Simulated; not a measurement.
# O6MoSr2Ni, BLYP: a self-consistent calculation at fixed positions

Program: an electronic-structure code (development build), plane waves with its own PAW datasets. The cell is a known structure type with other elements put in, then strained and with its atoms displaced. It was generated, and needn't be a real material.

## Input

Lengths are in Å, energies in eV and positions fractional. Keys for the starting density, mixing and convergence are left out.

```yaml
crystal:
  lattice:
    - [0.002078, 5.614716, -0.005915]
    - [5.602339, 0.002078, -0.001243]
    - [2.803093, 2.812609, -3.974998]
  atoms:
    - { symbol: O, position: [0.224333, 0.288803, 0.989542] }
    - { symbol: O, position: [0.286068, 0.779587, 0.001782] }
    - { symbol: O, position: [0.775222, 0.70348, 0.004386] }
    - { symbol: O, position: [0.724252, 0.231161, 0.993248] }
    - { symbol: O, position: [0.257491, 0.243559, 0.500673] }
    - { symbol: O, position: [0.752526, 0.758135, 0.496209] }
    - { symbol: Mo, position: [0.508456, 0.504908, 0.990942] }
    - { symbol: Sr, position: [0.735101, 0.244503, 0.514251] }
    - { symbol: Sr, position: [0.259497, 0.765003, 0.478763] }
    - { symbol: Ni, position: [0.002018, 0.001315, 9.0e-05] }
kpoints:
  mp_grid: { grid: [4, 4, 5], shift: [0.0, 0.0, 0.0] }
magnetization:
  spin_polarized: false
scf:
  occupations: { method: tetrahedron }
  lower_state_search: "off"
hamiltonian:
  pseudopotentials: { kind: paw }
  xc: blyp
basis:
  ecutwfc: 420
```

## Result

- Free energy: -21354.3420 eV per cell, -2135.4342 eV per atom (its zero depends on the PAW datasets)
- Valence electrons: 88
- k-points at the start of the run: 42
- Spin: not polarised

Electrons near each atom are the smooth valence density's integral over a sphere (radii in Å: O 0.95, Mo 1.40, Sr 1.40, Ni 1.38). The spheres may overlap, only waves up to 11 Å⁻¹ are summed, and the values aren't ionic charges.

| Atom | Electrons |
|---|---|
| O 1 | 5.69 |
| O 2 | 5.71 |
| O 3 | 5.72 |
| O 4 | 5.72 |
| O 5 | 5.69 |
| O 6 | 5.71 |
| Mo 7 | 13.31 |
| Sr 8 | 8.04 |
| Sr 9 | 8.04 |
| Ni 10 | 17.95 |

Long-wave Fourier components of the smooth valence density, as its integral over the cell times exp(-iG·r), in electrons:

| h k l | d, Å | Re | Im |
|---|---|---|---|
| 1 0 1 | 4.589 | 5.02 | -0.19 |
| 1 0 0 | 4.580 | 3.76 | 0.36 |
| 0 1 1 | 4.579 | 5.18 | -0.54 |
| 0 1 0 | 4.577 | 5.48 | 0.00 |
| 0 0 1 | 3.971 | 22.6 | 0.52 |
| 1 1 1 | 3.967 | 21.8 | -1.92 |
| 1 -1 0 | 3.964 | 21.5 | -1.35 |
| 1 1 2 | 2.809 | 19.2 | -0.49 |
| 1 -1 1 | 2.807 | 18.9 | 0.73 |
| 2 0 1 | 2.807 | 21.2 | -0.45 |
| 1 1 0 | 2.804 | 19.3 | -1.41 |
| 1 -1 -1 | 2.804 | 19.2 | -0.29 |
| 0 2 1 | 2.801 | 21.4 | -0.67 |
| 1 0 2 | 2.397 | 6.90 | -0.38 |

This state isn't known to be the ground state.
